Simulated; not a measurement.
# Zn2C2Br6, PBE: a self-consistent calculation at fixed positions

Program: an electronic-structure code (development build), plane waves with its own PAW datasets. The cell is a known structure type with other elements put in, then strained and with its atoms displaced. It was generated, and needn't be a real material.

## Input

Lengths are in Å, energies in eV and positions fractional. Keys for the starting density, mixing and convergence are left out.

```yaml
crystal:
  lattice:
    - [6.371039, 0.042601, 0.052258]
    - [-3.148626, 5.644991, -0.056344]
    - [-3.11697, 1.829909, 7.037212]
  atoms:
    - { symbol: Zn, position: [0.997535, 0.99481, 0.9901] }
    - { symbol: Zn, position: [0.501824, 0.488536, 0.496002] }
    - { symbol: C, position: [0.255269, 0.754071, 0.751038] }
    - { symbol: C, position: [0.754713, 0.247283, 0.247833] }
    - { symbol: Br, position: [0.514435, 0.746323, 0.740493] }
    - { symbol: Br, position: [0.245115, 0.028483, 0.745749] }
    - { symbol: Br, position: [0.97096, 0.479603, 0.746071] }
    - { symbol: Br, position: [0.472041, 0.251838, 0.255714] }
    - { symbol: Br, position: [0.752704, 0.976568, 0.243483] }
    - { symbol: Br, position: [0.039865, 0.5257, 0.257176] }
kpoints:
  mp_grid: { grid: [4, 4, 3], shift: [0.5, 0.0, 0.0] }
magnetization:
  spin_polarized: false
scf:
  occupations: { method: fermi_dirac }
  lower_state_search: "off"
hamiltonian:
  pseudopotentials: { kind: paw }
  xc: pbe
basis:
  ecutwfc: 420
```

## Result

- Free energy: -23830.2233 eV per cell, -2383.0223 eV per atom (its zero depends on the PAW datasets)
- Energy extrapolated to zero smearing: -23830.1576 eV per cell
- Valence electrons: 74
- k-points at the start of the run: 24
- Spin: not polarised

Electrons near each atom are the smooth valence density's integral over a sphere (radii in Å: Zn 1.40, C 1.06, Br 1.40). The spheres may overlap, only waves up to 11 Å⁻¹ are summed, and the values aren't ionic charges.

| Atom | Electrons |
|---|---|
| Zn 1 | 10.97 |
| Zn 2 | 11.00 |
| C 3 | 4.32 |
| C 4 | 4.17 |
| Br 5 | 6.49 |
| Br 6 | 6.35 |
| Br 7 | 6.30 |
| Br 8 | 6.28 |
| Br 9 | 6.39 |
| Br 10 | 6.27 |

Long-wave Fourier components of the smooth valence density, as its integral over the cell times exp(-iG·r), in electrons:

| h k l | d, Å | Re | Im |
|---|---|---|---|
| 0 0 1 | 7.072 | -0.81 | 0.41 |
| 0 1 0 | 5.489 | -0.07 | -0.41 |
| 1 0 0 | 5.413 | 0.11 | -0.49 |
| 1 -1 -1 | 5.318 | -0.55 | 0.67 |
| 0 1 1 | 4.975 | 7.57 | 1.77 |
| 1 -1 0 | 4.937 | 7.52 | -0.59 |
| 1 0 -1 | 4.924 | 7.79 | -0.36 |
| 0 1 -1 | 3.893 | 30.6 | 0.14 |
| 1 0 1 | 3.863 | 29.9 | 1.08 |
| 1 -1 -2 | 3.789 | 28.6 | -2.68 |
| 0 0 2 | 3.536 | -8.03 | 1.06 |
| 1 -1 1 | 3.397 | 0.67 | 0.93 |
| 0 1 2 | 3.379 | 0.43 | -0.25 |
| 1 0 -2 | 3.364 | -0.48 | -0.16 |

This state isn't known to be the ground state.
